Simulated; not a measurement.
# InAg2Te, a composed functional: a self-consistent calculation at fixed positions

Program: an electronic-structure code (development build), plane waves with its own PAW datasets. The cell is a known structure type with other elements put in, then strained and with its atoms displaced. It was generated, and needn't be a real material.

## Input

Lengths are in Å, energies in eV and positions fractional. Keys for the starting density, mixing and convergence are left out.

```yaml
crystal:
  lattice:
    - [-0.061178, 3.778219, 3.566654]
    - [3.429668, 0.094663, 3.410813]
    - [3.471297, 3.664007, 0.053034]
  atoms:
    - { symbol: In, position: [0.472639, 0.508293, 0.524126] }
    - { symbol: Ag, position: [0.259564, 0.244421, 0.276384] }
    - { symbol: Ag, position: [0.652311, 0.833985, 0.776119] }
    - { symbol: Te, position: [0.001747, 0.968459, 0.983639] }
kpoints:
  mp_grid: { grid: [4, 5, 5], shift: [0.5, 0.0, 0.5] }
magnetization:
  spin_polarized: false
scf:
  occupations: { method: fermi_dirac }
  lower_state_search: "off"
hamiltonian:
  pseudopotentials: { kind: paw }
  xc:
    exchange: { pbe: { weight: 1.0, kappa: 0.948, mu: 0.1914 } }
    correlation: lda
basis:
  ecutwfc: 420
```

## Result

- Free energy: -27894.6286 eV per cell, -6973.6571 eV per atom (its zero depends on the PAW datasets)
- Energy extrapolated to zero smearing: -27894.6059 eV per cell
- Valence electrons: 67
- k-points at the start of the run: 50
- Spin: not polarised

Electrons near each atom are the smooth valence density's integral over a sphere (radii in Å: In 1.40, Ag 1.40, Te 1.40). The spheres may overlap, only waves up to 11 Å⁻¹ are summed, and the values aren't ionic charges.

| Atom | Electrons |
|---|---|
| In 1 | 11.51 |
| Ag 2 | 18.06 |
| Ag 3 | 18.09 |
| Te 4 | 14.15 |

Long-wave Fourier components of the smooth valence density, as its integral over the cell times exp(-iG·r), in electrons:

| h k l | d, Å | Re | Im |
|---|---|---|---|
| 1 0 0 | 4.209 | -7.26 | -4.52 |
| 1 1 1 | 4.109 | 3.48 | 3.42 |
| 0 0 1 | 4.036 | 2.30 | 2.58 |
| 0 1 0 | 3.968 | 10.1 | 0.71 |
| 1 0 1 | 3.669 | -7.10 | -1.84 |
| 0 1 1 | 3.480 | -6.05 | 12.1 |
| 1 1 0 | 3.457 | -8.90 | 2.14 |
| 2 1 1 | 2.593 | 34.9 | 6.13 |
| 1 -1 0 | 2.530 | 29.5 | 8.71 |
| 1 1 2 | 2.520 | 34.4 | -4.58 |
| 1 0 -1 | 2.489 | 32.2 | 9.85 |
| 0 1 -1 | 2.446 | 34.1 | -0.33 |
| 1 2 1 | 2.417 | 31.7 | -4.60 |
| 2 0 1 | 2.236 | 12.6 | 4.11 |

This state isn't known to be the ground state.
